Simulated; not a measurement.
# Pd5Eu, HSE06: a self-consistent calculation at fixed positions

Program: an electronic-structure code (development build), plane waves with its own PAW datasets. The cell is a known structure type with other elements put in, at an estimated volume. It was generated, and needn't be a real material.

## Input

Lengths are in Å, energies in eV and positions fractional. Keys for the starting density, mixing and convergence are left out.

```yaml
crystal:
  lattice:
    - [5.24654676, 0.0, 0.0]
    - [-2.62327288, 4.54364434, 0.0]
    - [0.0, 0.0, 4.30468961]
  atoms:
    - { symbol: Pd, position: [0.3333, 0.6667, 0.0], spin: 1.0 }
    - { symbol: Pd, position: [0.6666, 0.3333, 0.0], spin: 1.0 }
    - { symbol: Eu, position: [0.0, 0.0, 0.0], spin: 7.0 }
    - { symbol: Pd, position: [0.5, 0.0, 0.5], spin: 1.0 }
    - { symbol: Pd, position: [0.5, 0.5, 0.5], spin: 1.0 }
    - { symbol: Pd, position: [0.0, 0.5, 0.5], spin: 1.0 }
kpoints:
  mp_grid: { grid: [2, 2, 3], shift: [0, 0, 0] }
magnetization:
  spin_polarized: true
scf:
  occupations: { method: fermi_dirac }
hamiltonian:
  pseudopotentials: { kind: paw }
  xc: hse06
basis:
  ecutwfc: 420
```

## Result

The hybrid ran on the mesh above. Its free energy and density were then corrected to a 4×4×4 mesh, by adding the change that a PBE run showed between the two meshes.

- Free energy: -43647.5335 eV per cell, -7274.5889 eV per atom (its zero depends on the PAW datasets)
- Valence electrons: 107
- k-points at the start of the run: 6
- Spin: collinear
- Total spin moment of the cell: about 6.5 μB

Electrons near each atom are the smooth valence density's integral over a sphere (radii in Å: Pd 1.40, Eu 1.40). The spheres may overlap, only waves up to 11 Å⁻¹ are summed, and the values aren't ionic charges. The spin moments are the program's own, from other spheres that don't overlap.

| Atom | Electrons | Spin moment, μB |
|---|---|---|
| Pd 1 | 17.52 | -0.07 |
| Pd 2 | 17.52 | -0.07 |
| Eu 3 | 14.77 | 6.67 |
| Pd 4 | 17.54 | -0.07 |
| Pd 5 | 17.54 | -0.08 |
| Pd 6 | 17.54 | -0.08 |

Long-wave Fourier components of the smooth valence density, as the integral over the cell of the density times exp(-iG·r), in electrons:

| h k l | d, Å | Re | Im |
|---|---|---|---|
| 0 1 0 | 4.544 | -16.8 | 0.00 |
| 1 0 0 | 4.544 | -16.8 | 0.00 |
| 1 -1 0 | 4.544 | -16.8 | 0.00 |
| 0 0 1 | 4.305 | -1.91 | 0.00 |
| 0 1 1 | 3.125 | 10.0 | 0.00 |
| 0 1 -1 | 3.125 | 10.0 | 0.00 |
| 1 0 1 | 3.125 | 10.0 | 0.00 |
| 1 0 -1 | 3.125 | 10.0 | 0.00 |
| 1 -1 1 | 3.125 | 10.0 | 0.00 |
| 1 -1 -1 | 3.125 | 10.0 | 0.00 |
| 1 1 0 | 2.623 | 18.7 | 0.01 |
| 1 -2 0 | 2.623 | 18.7 | 0.01 |
| 2 -1 0 | 2.623 | 18.7 | 0.01 |
| 0 2 0 | 2.272 | 24.8 | 0.00 |

This state isn't known to be the ground state. The atoms' spin moments are those before the correction to the finer mesh.
